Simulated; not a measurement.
# NbPd3, a composed functional: a self-consistent calculation at fixed positions

Program: an electronic-structure code (development build), plane waves with its own PAW datasets. The cell matches entry 1538101 of the Crystallography Open Database, at 0.974 times its volume per atom.

## Input

Lengths are in Å, energies in eV and positions fractional. Keys for the starting density, mixing and convergence are left out.

```yaml
crystal:
  lattice:
    - [-1.93026504, 1.93026504, 3.92148583]
    - [1.93026504, -1.93026504, 3.92148583]
    - [1.93026504, 1.93026504, -3.92148583]
  atoms:
    - { symbol: Nb, position: [0.0, 0.0, 0.0] }
    - { symbol: Pd, position: [0.75, 0.25, 0.5] }
    - { symbol: Pd, position: [0.25, 0.75, 0.5] }
    - { symbol: Pd, position: [0.5, 0.5, 0.0] }
kpoints:
  mp_grid: { grid: [5, 5, 7], shift: [0.5, 0.5, 0.0] }
magnetization:
  spin_polarized: false
scf:
  occupations: { method: fermi_dirac }
  lower_state_search: "off"
hamiltonian:
  pseudopotentials: { kind: paw }
  xc: { exchange: r2scan, correlation: pbe }
basis:
  ecutwfc: 500
```

## Result

- Free energy: -25520.7203 eV per cell, -6380.1801 eV per atom (its zero depends on the PAW datasets)
- Energy extrapolated to zero smearing: -25520.6895 eV per cell
- Valence electrons: 67
- k-points at the start of the run: 54
- Spin: not polarised

Electrons near each atom are the smooth valence density's integral over a sphere (radii in Å: Nb 1.40, Pd 1.40). The spheres may overlap, only waves up to 11 Å⁻¹ are summed, and the values aren't ionic charges.

| Atom | Electrons |
|---|---|
| Nb 1 | 11.33 |
| Pd 2 | 17.61 |
| Pd 3 | 17.61 |
| Pd 4 | 17.62 |

Long-wave Fourier components of the smooth valence density, as its integral over the cell times exp(-iG·r), in electrons:

| h k l | d, Å | Re | Im |
|---|---|---|---|
| 1 1 -1 | 3.921 | -5.26 | 0.00 |
| 0 1 0 | 3.464 | -5.16 | 0.00 |
| 0 1 -1 | 3.464 | -5.16 | 0.00 |
| 1 0 0 | 3.464 | -5.16 | 0.00 |
| 1 0 -1 | 3.464 | -5.16 | 0.00 |
| 0 0 1 | 2.730 | -4.76 | 0.00 |
| 1 -1 0 | 2.730 | -4.76 | 0.00 |
| 0 2 -1 | 2.240 | 30.4 | 0.00 |
| 1 1 0 | 2.240 | 30.4 | 0.00 |
| 1 1 -2 | 2.240 | 30.4 | 0.00 |
| 2 0 -1 | 2.240 | 30.4 | 0.00 |
| 1 2 -2 | 2.165 | -4.05 | 0.00 |
| 1 2 -1 | 2.165 | -4.05 | 0.00 |
| 2 1 -2 | 2.165 | -4.05 | 0.00 |

This state isn't known to be the ground state.
